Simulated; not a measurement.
# W2Al2B2, HSE06: a self-consistent calculation at fixed positions

Program: an electronic-structure code (development build), plane waves with its own PAW datasets. The cell is strained, with displaced atoms. It was generated, and needn't be a real material.

## Input

Lengths are in Å, energies in eV and positions fractional. Keys for the starting density, mixing and convergence are left out.

```yaml
crystal:
  lattice:
    - [3.238589, 0.001083, 0.015679]
    - [1.616943, -7.032854, -0.002932]
    - [-0.015191, -0.004806, -3.161515]
  atoms:
    - { symbol: W, position: [0.914481, 0.201819, 0.743606], spin: 1.0 }
    - { symbol: W, position: [0.095076, 0.808951, 0.244023], spin: 1.0 }
    - { symbol: Al, position: [0.274751, 0.393895, 0.23841], spin: 0.0 }
    - { symbol: Al, position: [0.671184, 0.603997, 0.742102], spin: 0.0 }
    - { symbol: B, position: [0.453223, 0.084807, 0.239854], spin: 0.0 }
    - { symbol: B, position: [0.534408, 0.925755, 0.724425], spin: 0.0 }
kpoints:
  mp_grid: { grid: [3, 2, 3], shift: [0, 0, 0] }
magnetization:
  spin_polarized: true
scf:
  occupations: { method: gaussian, width: 0.0337 }
hamiltonian:
  pseudopotentials: { kind: paw }
  xc: hse06
basis:
  ecutwfc: 420
```

## Result

The hybrid ran on the mesh above. Its free energy and density were then corrected to a 6×3×6 mesh, by adding the change that a PBE run showed between the two meshes.

- Free energy: -22160.5279 eV per cell, -3693.4213 eV per atom (its zero depends on the PAW datasets)
- Valence electrons: 40
- k-points at the start of the run: 10
- Spin: collinear
- Total spin moment of the cell: about 0.2 μB

Electrons near each atom are the smooth valence density's integral over a sphere (radii in Å: W 1.40, Al 1.40, B 1.15). The spheres may overlap, only waves up to 11 Å⁻¹ are summed, and the values aren't ionic charges. The spin moments are the program's own, from other spheres that don't overlap.

| Atom | Electrons | Spin moment, μB |
|---|---|---|
| W 1 | 12.66 | 0.10 |
| W 2 | 12.59 | 0.07 |
| Al 3 | 2.73 | 0.00 |
| Al 4 | 2.61 | 0.00 |
| B 5 | 3.09 | -0.01 |
| B 6 | 3.06 | -0.01 |

Long-wave Fourier components of the smooth valence density, as its integral over the cell times exp(-iG·r), in electrons:

| h k l | d, Å | Re | Im |
|---|---|---|---|
| 0 1 0 | 7.033 | 9.02 | -0.45 |
| 0 2 0 | 3.517 | -11.3 | 0.81 |
| 0 0 1 | 3.161 | -0.16 | -0.02 |
| 1 0 0 | 3.156 | 9.88 | -0.61 |
| 1 1 0 | 3.155 | 8.89 | -0.92 |
| 0 1 1 | 2.887 | 11.3 | -0.10 |
| 0 1 -1 | 2.880 | -11.5 | 0.75 |
| 1 -1 0 | 2.666 | -4.07 | -0.01 |
| 1 2 0 | 2.664 | -5.30 | 0.57 |
| 0 2 1 | 2.355 | 5.05 | -0.25 |
| 0 2 -1 | 2.348 | -5.07 | 0.43 |
| 0 3 0 | 2.345 | -8.43 | 0.87 |
| 1 0 -1 | 2.245 | 5.60 | -0.41 |
| 1 1 -1 | 2.243 | -6.20 | 0.63 |

This state isn't known to be the ground state.
